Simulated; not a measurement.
# PLiS3Zn, PBEsol: a self-consistent calculation at fixed positions

Program: an electronic-structure code (development build), plane waves with its own PAW datasets. The cell is a crystal's, with a point defect. It was generated, and needn't be a real material.

## Input

Lengths are in Å, energies in eV and positions fractional. Keys for the starting density, mixing and convergence are left out.

```yaml
crystal:
  lattice:
    - [-0.08169, 5.832367, 0.004358]
    - [5.903668, -0.08169, -0.000256]
    - [2.911188, 2.871954, -4.480702]
  atoms:
    - { symbol: P, position: [0.773242, 0.223722, 0.512713] }
    - { symbol: Li, position: [0.465453, 0.479896, 0.012755] }
    - { symbol: S, position: [0.402478, 0.908678, 0.749992] }
    - { symbol: S, position: [0.135414, 0.11448, 0.234085] }
    - { symbol: S, position: [0.746487, 0.67505, 0.180784] }
    - { symbol: Zn, position: [0.033794, 0.049905, 0.925177] }
kpoints:
  mp_grid: { grid: [4, 4, 4], shift: [0.0, 0.5, 0.0] }
magnetization:
  spin_polarized: false
scf:
  occupations: { method: fermi_dirac }
  lower_state_search: "off"
hamiltonian:
  pseudopotentials: { kind: paw }
  xc: pbesol
basis:
  ecutwfc: 420
```

## Result

- Free energy: -6879.6025 eV per cell, -1146.6004 eV per atom (its zero depends on the PAW datasets)
- Energy extrapolated to zero smearing: -6879.5912 eV per cell
- Valence electrons: 38
- k-points at the start of the run: 32
- Spin: not polarised

Electrons near each atom are the smooth valence density's integral over a sphere (radii in Å: P 1.39, Li 1.40, S 1.32, Zn 1.40). The spheres may overlap, only waves up to 11 Å⁻¹ are summed, and the values aren't ionic charges.

| Atom | Electrons |
|---|---|
| P 1 | 4.32 |
| Li 2 | 2.78 |
| S 3 | 5.37 |
| S 4 | 5.25 |
| S 5 | 5.33 |
| Zn 6 | 11.52 |

Long-wave Fourier components of the smooth valence density, as its integral over the cell times exp(-iG·r), in electrons:

| h k l | d, Å | Re | Im |
|---|---|---|---|
| 0 1 1 | 4.930 | 5.27 | 8.33 |
| 0 1 0 | 4.930 | 13.0 | -3.02 |
| 1 0 0 | 4.891 | 7.39 | -0.90 |
| 1 0 1 | 4.885 | 10.4 | -5.78 |
| 0 0 1 | 4.483 | 10.2 | 0.69 |
| 1 -1 0 | 4.207 | 12.7 | -0.34 |
| 1 1 1 | 4.091 | 5.40 | 0.76 |
| 1 -1 -1 | 3.069 | 14.1 | 4.09 |
| 1 -1 1 | 3.066 | 10.7 | -4.30 |
| 1 1 0 | 3.023 | 7.24 | -9.89 |
| 1 1 2 | 3.020 | 12.0 | 10.8 |
| 0 2 1 | 2.951 | 4.33 | 0.44 |
| 2 0 1 | 2.915 | 5.33 | 3.48 |
| 0 1 2 | 2.666 | 2.88 | 3.04 |

This state isn't known to be the ground state.
